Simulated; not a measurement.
# HfSnNb, PBE: a self-consistent calculation at fixed positions

Program: an electronic-structure code (development build), plane waves with its own PAW datasets. The cell is a known structure type with other elements put in, then strained and with its atoms displaced. It was generated, and needn't be a real material.

## Input

Lengths are in Å, energies in eV and positions fractional. Keys for the starting density, mixing and convergence are left out.

```yaml
crystal:
  lattice:
    - [-0.089605, 3.154634, 3.089752]
    - [3.096783, -0.040489, 3.040637]
    - [3.163068, 3.171803, -0.106775]
  atoms:
    - { symbol: Hf, position: [0.235918, 0.276379, 0.237906] }
    - { symbol: Sn, position: [0.005932, 0.047818, 0.959245] }
    - { symbol: Nb, position: [0.503368, 0.506335, 0.530641] }
kpoints:
  mp_grid: { grid: [5, 5, 5], shift: [0.0, 0.0, 0.5] }
magnetization:
  spin_polarized: false
scf:
  occupations: { method: fermi_dirac }
  lower_state_search: "off"
hamiltonian:
  pseudopotentials: { kind: paw }
  xc: pbe
basis:
  ecutwfc: 420
```

## Result

- Free energy: -26294.6835 eV per cell, -8764.8945 eV per atom (its zero depends on the PAW datasets)
- Energy extrapolated to zero smearing: -26294.6015 eV per cell
- Valence electrons: 53
- k-points at the start of the run: 63
- Spin: not polarised

Electrons near each atom are the smooth valence density's integral over a sphere (radii in Å: Hf 1.40, Sn 1.40, Nb 1.40). The spheres may overlap, only waves up to 11 Å⁻¹ are summed, and the values aren't ionic charges.

| Atom | Electrons |
|---|---|
| Hf 1 | 24.56 |
| Sn 2 | 12.64 |
| Nb 3 | 11.54 |

Long-wave Fourier components of the smooth valence density, as its integral over the cell times exp(-iG·r), in electrons:

| h k l | d, Å | Re | Im |
|---|---|---|---|
| 0 0 1 | 3.721 | 2.61 | -15.6 |
| 1 0 0 | 3.693 | 2.99 | -19.8 |
| 0 1 0 | 3.616 | -2.37 | -21.7 |
| 1 1 1 | 3.555 | 1.49 | 20.5 |
| 1 0 1 | 3.183 | -2.44 | -2.64 |
| 0 1 1 | 3.172 | -2.46 | -0.42 |
| 1 1 0 | 3.115 | -2.84 | -1.84 |
| 1 0 -1 | 2.280 | 24.4 | -0.80 |
| 1 -1 0 | 2.256 | 23.9 | 5.15 |
| 0 1 -1 | 2.247 | 23.0 | -5.77 |
| 1 1 2 | 2.238 | 23.7 | 0.06 |
| 2 1 1 | 2.206 | 23.7 | -0.75 |
| 1 2 1 | 2.169 | 22.8 | -5.65 |
| 1 -1 -1 | 1.938 | -0.49 | 10.8 |

This state isn't known to be the ground state.
